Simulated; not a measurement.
# Mn2Au3, PBE: a self-consistent calculation at fixed positions

Program: an electronic-structure code (development build), plane waves with its own PAW datasets. The cell is a crystal's, with a point defect. It was generated, and needn't be a real material.

## Input

Lengths are in Å, energies in eV and positions fractional. Keys for the starting density, mixing and convergence are left out.

```yaml
crystal:
  lattice:
    - [-1.654659, 1.734711, 4.251797]
    - [3.206935, -0.025091, -0.030253]
    - [-0.050182, 6.713381, 0.068606]
  atoms:
    - { symbol: Mn, position: [0.008306, 0.999408, 0.00407] }
    - { symbol: Mn, position: [0.006058, 0.005838, 0.492101] }
    - { symbol: Au, position: [0.696769, 0.388924, 0.302752] }
    - { symbol: Au, position: [0.711439, 0.335365, 0.825489] }
    - { symbol: Au, position: [0.307577, 0.646314, 0.673441] }
kpoints:
  mp_grid: { grid: [4, 6, 3], shift: [0.5, 0.5, 0.5] }
magnetization:
  spin_polarized: false
scf:
  occupations: { method: fermi_dirac }
  lower_state_search: "off"
hamiltonian:
  pseudopotentials: { kind: paw }
  xc: pbe
basis:
  ecutwfc: 420
```

## Result

- Free energy: -47241.0347 eV per cell, -9448.2069 eV per atom (its zero depends on the PAW datasets)
- Energy extrapolated to zero smearing: -47240.8073 eV per cell
- Valence electrons: 87
- k-points at the start of the run: 36
- Spin: not polarised

Electrons near each atom are the smooth valence density's integral over a sphere (radii in Å: Mn 1.40, Au 1.40). The spheres may overlap, only waves up to 11 Å⁻¹ are summed, and the values aren't ionic charges.

| Atom | Electrons |
|---|---|
| Mn 1 | 14.42 |
| Mn 2 | 14.26 |
| Au 3 | 17.89 |
| Au 4 | 17.97 |
| Au 5 | 18.03 |

Long-wave Fourier components of the smooth valence density, as its integral over the cell times exp(-iG·r), in electrons:

| h k l | d, Å | Re | Im |
|---|---|---|---|
| 0 0 1 | 6.193 | -5.52 | 12.9 |
| 1 0 1 | 4.355 | 15.1 | 4.16 |
| 1 0 0 | 4.218 | 10.9 | 13.3 |
| 1 0 2 | 3.140 | 2.54 | -11.1 |
| 0 0 2 | 3.097 | -2.29 | 7.71 |
| 1 -1 0 | 3.016 | 2.00 | -9.78 |
| 1 0 -1 | 2.991 | -8.12 | 9.71 |
| 0 1 0 | 2.979 | -1.29 | -8.45 |
| 1 -1 1 | 2.880 | -11.0 | -14.5 |
| 0 1 1 | 2.832 | -2.72 | -9.31 |
| 1 -1 -1 | 2.569 | 10.4 | 3.75 |
| 0 1 -1 | 2.558 | 8.33 | -1.74 |
| 1 -1 2 | 2.336 | 42.3 | 2.56 |
| 0 1 2 | 2.301 | 43.0 | 1.55 |

This state isn't known to be the ground state.
